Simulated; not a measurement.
# Ta6S8, PBEsol: a self-consistent calculation at fixed positions

Program: an electronic-structure code (development build), plane waves with its own PAW datasets. The cell is a known structure type with other elements put in, at an estimated volume. It was generated, and needn't be a real material.

## Input

Lengths are in Å, energies in eV and positions fractional. Keys for the starting density, mixing and convergence are left out.

```yaml
crystal:
  lattice:
    - [4.663571, 2.69251, 3.651383]
    - [-4.663571, 2.69251, 3.651383]
    - [0.0, -5.38503, 3.651383]
  atoms:
    - { symbol: Ta, position: [0.223, 0.4129, 0.5461] }
    - { symbol: Ta, position: [0.5461, 0.223, 0.4129] }
    - { symbol: Ta, position: [0.4129, 0.5461, 0.223] }
    - { symbol: Ta, position: [0.777, 0.5871, 0.4539] }
    - { symbol: Ta, position: [0.4539, 0.777, 0.5871] }
    - { symbol: Ta, position: [0.5871, 0.4539, 0.777] }
    - { symbol: S, position: [0.3792, 0.1274, 0.7447] }
    - { symbol: S, position: [0.7447, 0.3792, 0.1274] }
    - { symbol: S, position: [0.1274, 0.7447, 0.3792] }
    - { symbol: S, position: [0.6208, 0.8726, 0.2553] }
    - { symbol: S, position: [0.2553, 0.6208, 0.8726] }
    - { symbol: S, position: [0.8726, 0.2553, 0.6208] }
    - { symbol: S, position: [0.2137, 0.2137, 0.2137] }
    - { symbol: S, position: [0.7863, 0.7863, 0.7863] }
kpoints:
  mp_grid: { grid: [3, 3, 3], shift: [0.5, 0.5, 0.5] }
magnetization:
  spin_polarized: false
scf:
  occupations: { method: fermi_dirac, width: 0.0586 }
  lower_state_search: "off"
hamiltonian:
  pseudopotentials: { kind: paw }
  xc: pbesol
basis:
  ecutwfc: 420
```

## Result

- Free energy: -65928.2080 eV per cell, -4709.1577 eV per atom (its zero depends on the PAW datasets)
- Energy extrapolated to zero smearing: -65928.1624 eV per cell
- Valence electrons: 126
- k-points at the start of the run: 6
- Spin: not polarised

Electrons near each atom are the smooth valence density's integral over a sphere (radii in Å: Ta 1.40, S 1.32). The spheres may overlap, only waves up to 11 Å⁻¹ are summed, and the values aren't ionic charges.

| Atom | Electrons |
|---|---|
| Ta 1 | 11.68 |
| Ta 2 | 11.68 |
| Ta 3 | 11.68 |
| Ta 4 | 11.68 |
| Ta 5 | 11.68 |
| Ta 6 | 11.68 |
| S 7 | 5.49 |
| S 8 | 5.49 |
| S 9 | 5.49 |
| S 10 | 5.49 |
| S 11 | 5.49 |
| S 12 | 5.49 |
| S 13 | 5.40 |
| S 14 | 5.40 |

Long-wave Fourier components of the smooth valence density, as its integral over the cell times exp(-iG·r), in electrons:

| h k l | d, Å | Re | Im |
|---|---|---|---|
| 1 0 0 | 6.501 | -34.6 | 0.00 |
| 0 1 0 | 6.501 | -34.6 | 0.00 |
| 0 0 1 | 6.501 | -34.6 | 0.00 |
| 1 0 -1 | 4.664 | 8.18 | 0.00 |
| 1 -1 0 | 4.664 | 8.18 | 0.00 |
| 0 1 -1 | 4.664 | 8.18 | 0.00 |
| 0 1 1 | 4.533 | 4.08 | 0.00 |
| 1 0 1 | 4.533 | 4.08 | 0.00 |
| 1 1 0 | 4.533 | 4.08 | 0.00 |
| 1 -1 -1 | 3.789 | 4.19 | 0.00 |
| 1 1 -1 | 3.789 | 4.19 | 0.00 |
| 1 -1 1 | 3.789 | 4.19 | 0.00 |
| 1 1 1 | 3.651 | 15.2 | 0.00 |
| 2 0 0 | 3.251 | -5.79 | 0.00 |

This state isn't known to be the ground state.
